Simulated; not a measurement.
# SeRh2Cl6, r2SCAN: a self-consistent calculation at fixed positions

Program: an electronic-structure code (development build), plane waves with its own PAW datasets. The cell is a known structure type with other elements put in, then strained and with its atoms displaced. It was generated, and needn't be a real material.

## Input

Lengths are in Å, energies in eV and positions fractional. Keys for the starting density, mixing and convergence are left out.

```yaml
crystal:
  lattice:
    - [-0.046465, 6.787333, 0.006433]
    - [6.787003, -0.046465, -0.001352]
    - [3.371225, 3.365885, -4.749937]
  atoms:
    - { symbol: Se, position: [0.003264, 0.000595, 0.998199] }
    - { symbol: Rh, position: [0.248928, 0.743668, 0.504766] }
    - { symbol: Rh, position: [0.752574, 0.251236, 0.496605] }
    - { symbol: Cl, position: [0.252872, 0.245039, 0.493556] }
    - { symbol: Cl, position: [0.748867, 0.748883, 0.506191] }
    - { symbol: Cl, position: [0.256128, 0.254182, 0.9932] }
    - { symbol: Cl, position: [0.253966, 0.75496, 0.998506] }
    - { symbol: Cl, position: [0.761786, 0.751847, 0.99511] }
    - { symbol: Cl, position: [0.746809, 0.248021, 0.998154] }
kpoints:
  mp_grid: { grid: [3, 3, 4], shift: [0.5, 0.5, 0.0] }
magnetization:
  spin_polarized: false
scf:
  occupations: { method: fermi_dirac }
  lower_state_search: "off"
hamiltonian:
  pseudopotentials: { kind: paw }
  xc: r2scan
total_charge: -2
basis:
  ecutwfc: 500
```

## Result

- Free energy: -24793.3836 eV per cell, -2754.8204 eV per atom (its zero depends on the PAW datasets)
- Energy extrapolated to zero smearing: -24793.0440 eV per cell
- Valence electrons: 94
- k-points at the start of the run: 19
- Spin: not polarised

Electrons near each atom are the smooth valence density's integral over a sphere (radii in Å: Se 1.40, Rh 1.40, Cl 1.28). The spheres may overlap, only waves up to 11 Å⁻¹ are summed, and the values aren't ionic charges.

| Atom | Electrons |
|---|---|
| Se 1 | 15.05 |
| Rh 2 | 15.84 |
| Rh 3 | 15.84 |
| Cl 4 | 6.24 |
| Cl 5 | 6.24 |
| Cl 6 | 6.24 |
| Cl 7 | 6.24 |
| Cl 8 | 6.25 |
| Cl 9 | 6.23 |

Long-wave Fourier components of the smooth valence density, as its integral over the cell times exp(-iG·r), in electrons:

| h k l | d, Å | Re | Im |
|---|---|---|---|
| 1 0 0 | 5.528 | 13.9 | -0.29 |
| 0 1 1 | 5.524 | 13.4 | 0.07 |
| 0 1 0 | 5.522 | 13.4 | -0.08 |
| 1 0 1 | 5.518 | 13.9 | -0.14 |
| 1 -1 0 | 4.832 | -4.24 | -0.38 |
| 1 1 1 | 4.766 | -4.22 | 0.18 |
| 0 0 1 | 4.753 | -4.24 | 0.76 |
| 2 0 1 | 3.393 | 26.9 | -0.17 |
| 0 2 1 | 3.393 | 26.8 | 1.09 |
| 1 -1 -1 | 3.391 | 26.8 | -1.07 |
| 1 -1 1 | 3.386 | 26.8 | -0.61 |
| 1 1 0 | 3.367 | 26.8 | 0.40 |
| 1 1 2 | 3.364 | 26.8 | 0.01 |
| 2 -1 0 | 2.907 | 10.7 | -0.42 |

This state isn't known to be the ground state.
